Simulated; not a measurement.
# Sc2H4P2Eu2Au2, PBE: a self-consistent calculation at fixed positions

Program: an electronic-structure code (development build), plane waves with its own PAW datasets. The cell is a stack of two films. It was generated, and needn't be a real material.

## Input

Lengths are in Å, energies in eV and positions fractional. Keys for the starting density, mixing and convergence are left out.

```yaml
crystal:
  lattice:
    - [3.84407, -0.016923, -0.022339]
    - [1.93669, -3.376671, 0.027381]
    - [-0.088111, -0.175576, 15.179574]
  atoms:
    - { symbol: Sc, position: [0.120749, 0.768253, 0.016407] }
    - { symbol: Sc, position: [0.489755, 0.105833, 0.166204] }
    - { symbol: H, position: [0.463068, 0.102672, 0.044593] }
    - { symbol: H, position: [0.82709, 0.476961, 0.194383] }
    - { symbol: H, position: [0.138381, 0.82969, 0.125573] }
    - { symbol: H, position: [0.519121, 0.074477, 0.261453] }
    - { symbol: P, position: [0.362837, 0.446451, 0.90059] }
    - { symbol: P, position: [0.044259, 0.105526, 0.550137] }
    - { symbol: Eu, position: [0.714708, 0.724306, 0.724402] }
    - { symbol: Eu, position: [0.739077, 0.759549, 0.369469] }
    - { symbol: Au, position: [0.382422, 0.467288, 0.536844] }
    - { symbol: Au, position: [0.084873, 0.092267, 0.894921] }
kpoints:
  mp_grid: { grid: [5, 5, 2], shift: [0.0, 0.0, 0.0] }
magnetization:
  spin_polarized: false
scf:
  occupations: { method: fermi_dirac }
  lower_state_search: "off"
hamiltonian:
  pseudopotentials: { kind: paw }
  xc: pbe
basis:
  ecutwfc: 420
```

## Result

- Free energy: -49663.3775 eV per cell, -4138.6148 eV per atom (its zero depends on the PAW datasets)
- Energy extrapolated to zero smearing: -49662.4671 eV per cell
- Valence electrons: 108
- k-points at the start of the run: 26
- Spin: not polarised

Electrons near each atom are the smooth valence density's integral over a sphere (radii in Å: Sc 1.40, H 0.66, P 1.39, Eu 1.40, Au 1.40). The spheres may overlap, only waves up to 11 Å⁻¹ are summed, and the values aren't ionic charges.

| Atom | Electrons |
|---|---|
| Sc 1 | 10.54 |
| Sc 2 | 9.87 |
| H 3 | 0.69 |
| H 4 | 0.62 |
| H 5 | 0.73 |
| H 6 | 0.88 |
| P 7 | 5.81 |
| P 8 | 5.25 |
| Eu 9 | 14.69 |
| Eu 10 | 14.76 |
| Au 11 | 18.36 |
| Au 12 | 18.67 |

Long-wave Fourier components of the smooth valence density, as its integral over the cell times exp(-iG·r), in electrons:

| h k l | d, Å | Re | Im |
|---|---|---|---|
| 0 0 1 | 15.176 | -0.06 | 11.0 |
| 0 0 2 | 7.588 | 13.2 | 8.45 |
| 0 0 3 | 5.059 | -5.93 | 7.85 |
| 0 0 4 | 3.794 | -3.65 | 3.27 |
| 0 1 0 | 3.367 | 3.95 | 11.7 |
| 1 1 0 | 3.351 | -6.26 | 3.74 |
| 1 0 0 | 3.325 | -3.41 | -1.88 |
| 0 1 1 | 3.304 | 21.0 | -10.6 |
| 1 1 1 | 3.273 | 18.9 | 0.58 |
| 1 1 -1 | 3.272 | -3.86 | -17.4 |
| 0 1 -1 | 3.272 | 20.8 | -1.90 |
| 1 0 -1 | 3.263 | 12.6 | -19.8 |
| 1 0 1 | 3.234 | 20.6 | -3.23 |
| 0 1 2 | 3.105 | -10.9 | 2.24 |

This state isn't known to be the ground state.
